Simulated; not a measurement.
# Os2Mo6, r2SCAN: a self-consistent calculation at fixed positions

Program: an electronic-structure code (development build), plane waves with its own PAW datasets. The cell is a known structure type with other elements put in, at an estimated volume. It was generated, and needn't be a real material.

## Input

Lengths are in Å, energies in eV and positions fractional. Keys for the starting density, mixing and convergence are left out.

```yaml
crystal:
  lattice:
    - [4.998866, 0.0, 0.0]
    - [0.0, 4.998866, 0.0]
    - [0.0, 0.0, 4.998866]
  atoms:
    - { symbol: Os, position: [0.0, 0.0, 0.0] }
    - { symbol: Os, position: [0.5, 0.5, 0.5] }
    - { symbol: Mo, position: [0.25, 0.0, 0.5] }
    - { symbol: Mo, position: [0.5, 0.75, 0.0] }
    - { symbol: Mo, position: [0.75, 0.0, 0.5] }
    - { symbol: Mo, position: [0.5, 0.25, 0.0] }
    - { symbol: Mo, position: [0.0, 0.5, 0.75] }
    - { symbol: Mo, position: [0.0, 0.5, 0.25] }
kpoints:
  mp_grid: { grid: [4, 4, 4], shift: [0.5, 0.5, 0.5] }
magnetization:
  spin_polarized: false
scf:
  occupations: { method: fermi_dirac }
  lower_state_search: "off"
hamiltonian:
  pseudopotentials: { kind: paw }
  xc: r2scan
basis:
  ecutwfc: 500
```

## Result

- Free energy: -52601.0975 eV per cell, -6575.1372 eV per atom (its zero depends on the PAW datasets)
- Energy extrapolated to zero smearing: -52600.9952 eV per cell
- Valence electrons: 116
- k-points at the start of the run: 4
- Spin: not polarised

Electrons near each atom are the smooth valence density's integral over a sphere (radii in Å: Os 1.40, Mo 1.40). The spheres may overlap, only waves up to 11 Å⁻¹ are summed, and the values aren't ionic charges.

| Atom | Electrons |
|---|---|
| Os 1 | 15.03 |
| Os 2 | 15.03 |
| Mo 3 | 12.86 |
| Mo 4 | 12.86 |
| Mo 5 | 12.86 |
| Mo 6 | 12.86 |
| Mo 7 | 12.86 |
| Mo 8 | 12.86 |

Long-wave Fourier components of the smooth valence density, as its integral over the cell times exp(-iG·r), in electrons:

| h k l | d, Å | Re | Im |
|---|---|---|---|
| 0 1 1 | 3.535 | 3.13 | 0.00 |
| 0 1 -1 | 3.535 | 3.13 | 0.00 |
| 1 0 1 | 3.535 | 3.13 | 0.00 |
| 1 0 -1 | 3.535 | 3.13 | 0.00 |
| 1 1 0 | 3.535 | 3.13 | 0.00 |
| 1 -1 0 | 3.535 | 3.13 | 0.00 |
| 0 0 2 | 2.499 | 27.1 | 0.00 |
| 0 2 0 | 2.499 | 27.1 | 0.00 |
| 2 0 0 | 2.499 | 27.1 | 0.00 |
| 0 1 2 | 2.236 | 20.8 | 0.00 |
| 0 1 -2 | 2.236 | 20.8 | 0.00 |
| 0 2 1 | 2.236 | -20.8 | 0.00 |
| 0 2 -1 | 2.236 | -20.8 | 0.00 |
| 1 0 2 | 2.236 | -20.8 | 0.00 |

This state isn't known to be the ground state.
